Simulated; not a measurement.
# In2Fe2O6, PBE: a self-consistent calculation at fixed positions

Program: an electronic-structure code (development build), plane waves with its own PAW datasets. The cell is a slab in vacuum. It was generated, and needn't be a real material.

## Input

Lengths are in Å, energies in eV and positions fractional. Keys for the starting density, mixing and convergence are left out.

```yaml
crystal:
  lattice:
    - [3.269791, 0.0, 0.0]
    - [-0.07458, -11.926867, 0.0]
    - [0.0, 0.0, 12.714358]
  atoms:
    - { symbol: In, position: [0.222065, 0.994227, 0.113134] }
    - { symbol: In, position: [0.23201, 0.50522, 0.101184] }
    - { symbol: Fe, position: [0.75983, 0.245141, 0.195263] }
    - { symbol: Fe, position: [0.749205, 0.762347, 0.043015] }
    - { symbol: O, position: [0.744901, 0.076379, 0.188135] }
    - { symbol: O, position: [0.743312, 0.580232, 0.036449] }
    - { symbol: O, position: [0.758821, 0.410033, 0.175992] }
    - { symbol: O, position: [0.706531, 0.922389, 0.044744] }
    - { symbol: O, position: [0.263908, 0.251963, 0.11321] }
    - { symbol: O, position: [0.252436, 0.747651, 0.12038] }
kpoints:
  mp_grid: { grid: [6, 2, 1], shift: [0.5, 0.5, 0.0] }
magnetization:
  spin_polarized: false
scf:
  occupations: { method: fermi_dirac }
  lower_state_search: "off"
hamiltonian:
  pseudopotentials: { kind: paw }
  xc: pbe
basis:
  ecutwfc: 420
```

## Result

- Free energy: -23552.9898 eV per cell, -2355.2990 eV per atom (its zero depends on the PAW datasets)
- Energy extrapolated to zero smearing: -23552.7253 eV per cell
- Valence electrons: 94
- k-points at the start of the run: 6
- Spin: not polarised

Electrons near each atom are the smooth valence density's integral over a sphere (radii in Å: In 1.40, Fe 1.40, O 0.95). The spheres may overlap, only waves up to 11 Å⁻¹ are summed, and the values aren't ionic charges.

| Atom | Electrons |
|---|---|
| In 1 | 11.65 |
| In 2 | 11.58 |
| Fe 3 | 15.77 |
| Fe 4 | 15.87 |
| O 5 | 5.61 |
| O 6 | 5.64 |
| O 7 | 5.57 |
| O 8 | 5.70 |
| O 9 | 5.48 |
| O 10 | 5.52 |

Long-wave Fourier components of the smooth valence density, as its integral over the cell times exp(-iG·r), in electrons:

| h k l | d, Å | Re | Im |
|---|---|---|---|
| 0 0 1 | 12.714 | 64.9 | -56.1 |
| 0 1 0 | 11.927 | 1.78 | 0.54 |
| 0 1 1 | 8.699 | -13.1 | 10.8 |
| 0 1 -1 | 8.699 | 13.7 | 14.8 |
| 0 0 2 | 6.357 | 9.76 | -63.6 |
| 0 2 0 | 5.963 | -6.21 | 1.73 |
| 0 1 2 | 5.610 | -4.52 | 29.8 |
| 0 1 -2 | 5.610 | 0.70 | 32.2 |
| 0 2 1 | 5.399 | -1.52 | 6.80 |
| 0 2 -1 | 5.399 | -2.21 | -2.50 |
| 0 2 2 | 4.349 | 5.37 | 2.61 |
| 0 2 -2 | 4.349 | 1.83 | 1.79 |
| 0 0 3 | 4.238 | -19.0 | -32.4 |
| 0 1 3 | 3.994 | 19.0 | 28.5 |

This state isn't known to be the ground state.
